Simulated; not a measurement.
# Cu2Ir4S8, PBE: a self-consistent calculation at fixed positions

Program: an electronic-structure code (development build), plane waves with its own PAW datasets. The cell is strained, with displaced atoms. It was generated, and needn't be a real material.

## Input

Lengths are in Å, energies in eV and positions fractional. Keys for the starting density, mixing and convergence are left out.

```yaml
crystal:
  lattice:
    - [0.109587, 6.712234, -0.101918]
    - [6.67143, 0.109587, -0.032568]
    - [3.414292, 3.485337, -5.169418]
  atoms:
    - { symbol: Cu, position: [0.972415, 0.042578, 0.971843] }
    - { symbol: Cu, position: [0.744509, 0.308949, 0.446555] }
    - { symbol: Ir, position: [0.87651, 0.629111, 0.767719] }
    - { symbol: Ir, position: [0.388991, 0.638179, 0.250305] }
    - { symbol: Ir, position: [0.422274, 0.657067, 0.682612] }
    - { symbol: Ir, position: [0.329211, 0.098116, 0.27407] }
    - { symbol: S, position: [0.640632, 0.386437, 0.192963] }
    - { symbol: S, position: [0.132609, 0.393136, 0.73701] }
    - { symbol: S, position: [0.069411, 0.339441, 0.283888] }
    - { symbol: S, position: [0.146675, 0.881571, 0.720777] }
    - { symbol: S, position: [0.1114, 0.850084, 0.261818] }
    - { symbol: S, position: [0.543078, 0.357427, 0.792541] }
    - { symbol: S, position: [0.635366, 0.856568, 0.280666] }
    - { symbol: S, position: [0.546841, 0.798488, 0.796871] }
kpoints:
  mp_grid: { grid: [3, 3, 4], shift: [0.0, 0.0, 0.5] }
magnetization:
  spin_polarized: false
scf:
  occupations: { method: fermi_dirac }
  lower_state_search: "off"
hamiltonian:
  pseudopotentials: { kind: paw }
  xc: pbe
basis:
  ecutwfc: 420
```

## Result

- Free energy: -68204.6374 eV per cell, -4871.7598 eV per atom (its zero depends on the PAW datasets)
- Energy extrapolated to zero smearing: -68204.5106 eV per cell
- Valence electrons: 154
- k-points at the start of the run: 18
- Spin: not polarised

Electrons near each atom are the smooth valence density's integral over a sphere (radii in Å: Cu 1.40, Ir 1.40, S 1.32). The spheres may overlap, only waves up to 11 Å⁻¹ are summed, and the values aren't ionic charges.

| Atom | Electrons |
|---|---|
| Cu 1 | 19.40 |
| Cu 2 | 19.42 |
| Ir 3 | 16.30 |
| Ir 4 | 16.10 |
| Ir 5 | 17.24 |
| Ir 6 | 16.18 |
| S 7 | 5.84 |
| S 8 | 5.86 |
| S 9 | 5.90 |
| S 10 | 5.71 |
| S 11 | 5.58 |
| S 12 | 5.79 |
| S 13 | 6.14 |
| S 14 | 6.17 |

Long-wave Fourier components of the smooth valence density, as its integral over the cell times exp(-iG·r), in electrons:

| h k l | d, Å | Re | Im |
|---|---|---|---|
| 1 0 1 | 5.682 | 5.95 | 10.3 |
| 0 1 1 | 5.604 | -2.71 | -8.84 |
| 0 1 0 | 5.559 | -7.01 | 5.62 |
| 1 0 0 | 5.530 | -4.86 | -0.51 |
| 0 0 1 | 5.100 | -4.84 | -3.77 |
| 1 1 1 | 4.808 | -6.02 | 1.52 |
| 1 -1 0 | 4.654 | 3.64 | 0.88 |
| 1 1 2 | 3.548 | 30.1 | 3.70 |
| 1 -1 1 | 3.463 | 24.5 | 14.0 |
| 1 1 0 | 3.451 | 30.5 | -20.9 |
| 1 -1 -1 | 3.413 | 28.8 | -1.36 |
| 2 0 1 | 3.354 | 25.3 | 22.0 |
| 0 2 1 | 3.334 | 28.8 | -12.5 |
| 1 0 2 | 3.070 | 11.3 | 36.8 |

This state isn't known to be the ground state.
